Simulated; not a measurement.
# Sn4Ce2Li2, PBE: a self-consistent calculation at fixed positions

Program: an electronic-structure code (development build), plane waves with its own PAW datasets. The cell is strained, with displaced atoms. It was generated, and needn't be a real material.

## Input

Lengths are in Å, energies in eV and positions fractional. Keys for the starting density, mixing and convergence are left out.

```yaml
crystal:
  lattice:
    - [4.38085, -0.045104, 0.088142]
    - [2.282095, -9.009645, 0.13973]
    - [-0.089709, 0.047904, -4.76221]
  atoms:
    - { symbol: Sn, position: [0.461353, 0.076906, 0.75649] }
    - { symbol: Sn, position: [0.524208, 0.905704, 0.263731] }
    - { symbol: Ce, position: [0.075473, 0.804685, 0.742088] }
    - { symbol: Ce, position: [0.941379, 0.21268, 0.26373] }
    - { symbol: Sn, position: [0.76007, 0.503351, 0.779353] }
    - { symbol: Sn, position: [0.20073, 0.521054, 0.269552] }
    - { symbol: Li, position: [0.313924, 0.371066, 0.75775] }
    - { symbol: Li, position: [0.660839, 0.637327, 0.240338] }
kpoints:
  mp_grid: { grid: [4, 2, 4], shift: [0.5, 0.0, 0.0] }
magnetization:
  spin_polarized: false
scf:
  occupations: { method: fermi_dirac, width: 0.1253 }
  lower_state_search: "off"
hamiltonian:
  pseudopotentials: { kind: paw }
  xc: pbe
basis:
  ecutwfc: 420
```

## Result

- Free energy: -37660.8145 eV per cell, -4707.6018 eV per atom (its zero depends on the PAW datasets)
- Energy extrapolated to zero smearing: -37660.4480 eV per cell
- Valence electrons: 86
- k-points at the start of the run: 16
- Spin: not polarised

Electrons near each atom are the smooth valence density's integral over a sphere (radii in Å: Sn 1.40, Ce 1.40, Li 1.40). The spheres may overlap, only waves up to 11 Å⁻¹ are summed, and the values aren't ionic charges.

| Atom | Electrons |
|---|---|
| Sn 1 | 12.40 |
| Sn 2 | 12.40 |
| Ce 3 | 9.31 |
| Ce 4 | 9.27 |
| Sn 5 | 12.38 |
| Sn 6 | 12.38 |
| Li 7 | 3.14 |
| Li 8 | 3.41 |

Long-wave Fourier components of the smooth valence density, as the integral over the cell of the density times exp(-iG·r), in electrons:

| h k l | d, Å | Re | Im |
|---|---|---|---|
| 0 1 0 | 8.984 | -1.30 | 3.00 |
| 0 0 1 | 4.759 | -0.66 | -0.03 |
| 0 2 0 | 4.492 | 18.1 | -0.74 |
| 1 1 0 | 4.273 | -14.6 | -3.19 |
| 0 1 -1 | 4.241 | -3.04 | -1.85 |
| 1 0 0 | 4.234 | -5.61 | -1.32 |
| 0 1 1 | 4.171 | 0.26 | 0.74 |
| 1 2 0 | 3.568 | -12.8 | -0.73 |
| 1 -1 0 | 3.501 | -15.4 | -0.33 |
| 0 2 -1 | 3.300 | -2.79 | -3.52 |
| 1 1 -1 | 3.249 | -0.02 | -2.97 |
| 0 2 1 | 3.234 | 4.96 | 1.92 |
| 1 0 -1 | 3.216 | 5.21 | 4.28 |
| 1 1 1 | 3.114 | 0.03 | -1.24 |

This state isn't known to be the ground state. Spin polarisation was switched off, and a magnetic state may lie much lower.
